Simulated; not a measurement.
# CdF4, a composed functional: a self-consistent calculation at fixed positions

Program: an electronic-structure code (development build), plane waves with its own PAW datasets. The system is an isolated atom, molecule or cluster in a periodic box.

## Input

Lengths are in Å, energies in eV and positions fractional. Keys for the starting density, mixing and convergence are left out.

```yaml
crystal:
  lattice:
    - [12.993788, 0.0, 0.0]
    - [0.0, 12.515816, 0.0]
    - [0.0, 0.0, 12.619099]
  atoms:
    - { symbol: Cd, position: [0.493538009, 0.541176719, 0.462673125] }
    - { symbol: F, position: [0.476121884, 0.556672142, 0.611542053] }
    - { symbol: F, position: [0.377256362, 0.606531176, 0.388457947] }
    - { symbol: F, position: [0.495168663, 0.391663581, 0.426192939] }
    - { symbol: F, position: [0.622743638, 0.608336419, 0.419094692] }
kpoints:
  mp_grid: { grid: [1, 1, 1], shift: [0.0, 0.0, 0.0] }
magnetization:
  spin_polarized: false
scf:
  occupations: { method: gaussian, width: 0.0814 }
  lower_state_search: "off"
hamiltonian:
  pseudopotentials: { kind: paw }
  xc: { exchange: pbe, correlation: pbe }
basis:
  ecutwfc: 420
```

## Result

- Free energy: -11479.8887 eV per cell, -2295.9777 eV per atom (its zero depends on the PAW datasets)
- Energy extrapolated to zero smearing: -11479.8264 eV per cell
- Valence electrons: 48
- k-points at the start of the run: 1
- Spin: not polarised

Electrons near each atom are the smooth valence density's integral over a sphere (radii in Å: Cd 1.40, F 0.96). The spheres may overlap, only waves up to 11 Å⁻¹ are summed, and the values aren't ionic charges.

| Atom | Electrons |
|---|---|
| Cd 1 | 19.30 |
| F 2 | 6.58 |
| F 3 | 6.55 |
| F 4 | 6.56 |
| F 5 | 6.55 |

Long-wave Fourier components of the smooth valence density, as its integral over the cell times exp(-iG·r), in electrons:

| h k l | d, Å | Re | Im |
|---|---|---|---|
| 1 0 0 | 12.994 | -43.0 | -2.04 |
| 0 0 1 | 12.619 | -41.6 | -11.0 |
| 0 1 0 | 12.516 | -41.3 | 11.7 |
| 1 0 1 | 9.053 | 37.1 | 9.76 |
| 1 0 -1 | 9.053 | 37.8 | -7.40 |
| 1 1 0 | 9.014 | 37.7 | -7.04 |
| 1 -1 0 | 9.014 | 37.0 | 10.8 |
| 0 1 1 | 8.886 | 38.4 | -1.14 |
| 0 1 -1 | 8.886 | 33.4 | -18.1 |
| 1 1 1 | 7.335 | -33.5 | -0.60 |
| 1 1 -1 | 7.335 | -31.8 | 13.1 |
| 1 -1 1 | 7.335 | -31.4 | -15.0 |
| 1 -1 -1 | 7.335 | -34.0 | -2.17 |
| 2 0 0 | 6.497 | 31.1 | 3.83 |

This state isn't known to be the ground state.
